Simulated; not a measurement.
# Pd4As4S4, a composed functional: a self-consistent calculation at fixed positions

Program: an electronic-structure code (development build), plane waves with its own PAW datasets. The cell is a known structure type with other elements put in, at an estimated volume. It was generated, and needn't be a real material.

## Input

Lengths are in Å, energies in eV and positions fractional. Keys for the starting density, mixing and convergence are left out.

```yaml
crystal:
  lattice:
    - [5.966714, 0.0, 0.0]
    - [0.0, 5.966714, 0.0]
    - [0.0, 0.0, 5.966714]
  atoms:
    - { symbol: Pd, position: [0.9939, 0.9939, 0.9939] }
    - { symbol: Pd, position: [0.5061, 0.0061, 0.4939] }
    - { symbol: Pd, position: [0.4939, 0.5061, 0.0061] }
    - { symbol: Pd, position: [0.0061, 0.4939, 0.5061] }
    - { symbol: As, position: [0.61403, 0.61403, 0.61403] }
    - { symbol: As, position: [0.88597, 0.38597, 0.11403] }
    - { symbol: As, position: [0.11403, 0.88597, 0.38597] }
    - { symbol: As, position: [0.38597, 0.11403, 0.88597] }
    - { symbol: S, position: [0.3838, 0.3838, 0.3838] }
    - { symbol: S, position: [0.1162, 0.6162, 0.8838] }
    - { symbol: S, position: [0.8838, 0.1162, 0.6162] }
    - { symbol: S, position: [0.6162, 0.8838, 0.1162] }
kpoints:
  mp_grid: { grid: [3, 3, 3], shift: [0.0, 0.0, 0.0] }
magnetization:
  spin_polarized: false
scf:
  occupations: { method: fermi_dirac }
  lower_state_search: "off"
hamiltonian:
  pseudopotentials: { kind: paw }
  xc: { exchange: { rpw86: 0.16, rpbe: 0.84 }, correlation: pbe }
basis:
  ecutwfc: 420
```

## Result

- Free energy: -51043.5208 eV per cell, -4253.6267 eV per atom (its zero depends on the PAW datasets)
- Energy extrapolated to zero smearing: -51043.4153 eV per cell
- Valence electrons: 156
- k-points at the start of the run: 4
- Spin: not polarised

Electrons near each atom are the smooth valence density's integral over a sphere (radii in Å: Pd 1.40, As 1.40, S 1.32). The spheres may overlap, only waves up to 11 Å⁻¹ are summed, and the values aren't ionic charges.

| Atom | Electrons |
|---|---|
| Pd 1 | 17.48 |
| Pd 2 | 17.48 |
| Pd 3 | 17.48 |
| Pd 4 | 17.48 |
| As 5 | 14.03 |
| As 6 | 14.03 |
| As 7 | 14.03 |
| As 8 | 14.03 |
| S 9 | 5.40 |
| S 10 | 5.40 |
| S 11 | 5.40 |
| S 12 | 5.40 |

Long-wave Fourier components of the smooth valence density, as its integral over the cell times exp(-iG·r), in electrons:

| h k l | d, Å | Re | Im |
|---|---|---|---|
| 0 1 1 | 4.219 | 0.00 | -13.7 |
| 0 1 -1 | 4.219 | 0.00 | -13.7 |
| 1 0 1 | 4.219 | 0.00 | -13.7 |
| 1 0 -1 | 4.219 | 0.00 | 13.7 |
| 1 1 0 | 4.219 | 0.00 | -13.7 |
| 1 -1 0 | 4.219 | 0.00 | -13.7 |
| 1 1 1 | 3.445 | 27.3 | -8.52 |
| 1 1 -1 | 3.445 | 27.3 | 8.52 |
| 1 -1 1 | 3.445 | 27.3 | 8.52 |
| 1 -1 -1 | 3.445 | 27.3 | -8.52 |
| 0 0 2 | 2.983 | 52.8 | 0.00 |
| 0 2 0 | 2.983 | 52.8 | 0.00 |
| 2 0 0 | 2.983 | 52.8 | 0.00 |
| 0 1 2 | 2.668 | 0.00 | 24.4 |

This state isn't known to be the ground state.
